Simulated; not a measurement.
# GeCd2OsO6, PBE: a self-consistent calculation at fixed positions

Program: an electronic-structure code (development build), plane waves with its own PAW datasets. The cell is a known structure type with other elements put in, at an estimated volume. It was generated, and needn't be a real material.

## Input

Lengths are in Å, energies in eV and positions fractional. Keys for the starting density, mixing and convergence are left out.

```yaml
crystal:
  lattice:
    - [0.0, 3.836847, 3.836847]
    - [3.836847, 0.0, 3.836847]
    - [3.836847, 3.836847, 0.0]
  atoms:
    - { symbol: Ge, position: [0.5, 0.5, 0.5] }
    - { symbol: Cd, position: [0.25, 0.25, 0.25] }
    - { symbol: Cd, position: [0.75, 0.75, 0.75] }
    - { symbol: Os, position: [0.0, 0.0, 0.0] }
    - { symbol: O, position: [0.767, 0.233, 0.233] }
    - { symbol: O, position: [0.233, 0.767, 0.233] }
    - { symbol: O, position: [0.233, 0.767, 0.767] }
    - { symbol: O, position: [0.767, 0.233, 0.767] }
    - { symbol: O, position: [0.233, 0.233, 0.767] }
    - { symbol: O, position: [0.767, 0.767, 0.233] }
kpoints:
  mp_grid: { grid: [4, 4, 4], shift: [0.0, 0.0, 0.0] }
magnetization:
  spin_polarized: false
scf:
  occupations: { method: fermi_dirac }
  lower_state_search: "off"
hamiltonian:
  pseudopotentials: { kind: paw }
  xc: pbe
basis:
  ecutwfc: 420
```

## Result

- Free energy: -35583.7099 eV per cell, -3558.3710 eV per atom (its zero depends on the PAW datasets)
- Energy extrapolated to zero smearing: -35583.6154 eV per cell
- Valence electrons: 106
- k-points at the start of the run: 8
- Spin: not polarised

Electrons near each atom are the smooth valence density's integral over a sphere (radii in Å: Ge 1.40, Cd 1.40, Os 1.40, O 0.95). The spheres may overlap, only waves up to 11 Å⁻¹ are summed, and the values aren't ionic charges.

| Atom | Electrons |
|---|---|
| Ge 1 | 13.31 |
| Cd 2 | 18.47 |
| Cd 3 | 18.47 |
| Os 4 | 17.48 |
| O 5 | 5.82 |
| O 6 | 5.82 |
| O 7 | 5.82 |
| O 8 | 5.82 |
| O 9 | 5.82 |
| O 10 | 5.82 |

Long-wave Fourier components of the smooth valence density, as its integral over the cell times exp(-iG·r), in electrons:

| h k l | d, Å | Re | Im |
|---|---|---|---|
| 0 0 1 | 4.430 | 3.87 | 0.00 |
| 0 1 0 | 4.430 | 3.87 | 0.00 |
| 1 0 0 | 4.430 | 3.87 | 0.00 |
| 1 1 1 | 4.430 | 3.87 | 0.00 |
| 0 1 1 | 3.837 | 1.03 | 0.00 |
| 1 0 1 | 3.837 | 1.03 | 0.00 |
| 1 1 0 | 3.837 | 1.03 | 0.00 |
| 0 1 -1 | 2.713 | 34.0 | 0.00 |
| 1 0 -1 | 2.713 | 34.0 | 0.00 |
| 1 1 2 | 2.713 | 34.0 | 0.00 |
| 1 2 1 | 2.713 | 34.0 | 0.00 |
| 1 -1 0 | 2.713 | 34.0 | 0.00 |
| 2 1 1 | 2.713 | 34.0 | 0.00 |
| 0 1 2 | 2.314 | -2.35 | 0.00 |

This state isn't known to be the ground state.
